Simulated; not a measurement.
# Cs2TiEuF6, PBE: a self-consistent calculation at fixed positions

Program: an electronic-structure code (development build), plane waves with its own PAW datasets. The cell is a known structure type with other elements put in, then strained and with its atoms displaced. It was generated, and needn't be a real material.

## Input

Lengths are in Å, energies in eV and positions fractional. Keys for the starting density, mixing and convergence are left out.

```yaml
crystal:
  lattice:
    - [0.015144, 4.509866, 4.491207]
    - [4.486219, 0.010982, 4.495369]
    - [4.506079, 4.533887, -0.008878]
  atoms:
    - { symbol: Cs, position: [0.25839, 0.260433, 0.239263] }
    - { symbol: Cs, position: [0.756316, 0.758621, 0.731961] }
    - { symbol: Ti, position: [0.007149, 0.991003, 0.988817] }
    - { symbol: Eu, position: [0.50101, 0.510446, 0.494351] }
    - { symbol: F, position: [0.792383, 0.204338, 0.236852] }
    - { symbol: F, position: [0.226102, 0.788888, 0.208683] }
    - { symbol: F, position: [0.227935, 0.776453, 0.796157] }
    - { symbol: F, position: [0.792101, 0.215548, 0.787721] }
    - { symbol: F, position: [0.218663, 0.215898, 0.780367] }
    - { symbol: F, position: [0.803234, 0.772146, 0.199117] }
kpoints:
  mp_grid: { grid: [4, 4, 4], shift: [0.0, 0.5, 0.5] }
magnetization:
  spin_polarized: false
scf:
  occupations: { method: fermi_dirac }
  lower_state_search: "off"
hamiltonian:
  pseudopotentials: { kind: paw }
  xc: pbe
basis:
  ecutwfc: 420
```

## Result

- Free energy: -27462.5754 eV per cell, -2746.2575 eV per atom (its zero depends on the PAW datasets)
- Energy extrapolated to zero smearing: -27462.0048 eV per cell
- Valence electrons: 89
- k-points at the start of the run: 32
- Spin: not polarised

Electrons near each atom are the smooth valence density's integral over a sphere (radii in Å: Cs 1.40, Ti 1.40, Eu 1.40, F 0.96). The spheres may overlap, only waves up to 11 Å⁻¹ are summed, and the values aren't ionic charges.

| Atom | Electrons |
|---|---|
| Cs 1 | 6.71 |
| Cs 2 | 6.71 |
| Ti 3 | 12.17 |
| Eu 4 | 14.86 |
| F 5 | 6.71 |
| F 6 | 6.72 |
| F 7 | 6.76 |
| F 8 | 6.74 |
| F 9 | 6.72 |
| F 10 | 6.74 |

Long-wave Fourier components of the smooth valence density, as its integral over the cell times exp(-iG·r), in electrons:

| h k l | d, Å | Re | Im |
|---|---|---|---|
| 0 0 1 | 5.217 | 4.83 | 0.15 |
| 1 1 1 | 5.204 | 4.66 | 0.84 |
| 0 1 0 | 5.187 | 4.37 | 1.63 |
| 1 0 0 | 5.181 | 4.86 | -0.91 |
| 1 0 1 | 4.516 | 25.3 | -1.53 |
| 1 1 0 | 4.498 | 25.3 | -0.29 |
| 0 1 1 | 4.489 | 25.0 | 2.19 |
| 1 1 2 | 3.196 | 15.5 | 5.42 |
| 0 1 -1 | 3.192 | 15.4 | 0.24 |
| 2 1 1 | 3.182 | 15.3 | -0.95 |
| 1 0 -1 | 3.179 | 15.5 | -2.09 |
| 1 2 1 | 3.175 | 14.9 | -1.63 |
| 1 -1 0 | 3.171 | 15.2 | 0.46 |
| 1 0 2 | 2.729 | -4.54 | 0.03 |

This state isn't known to be the ground state.
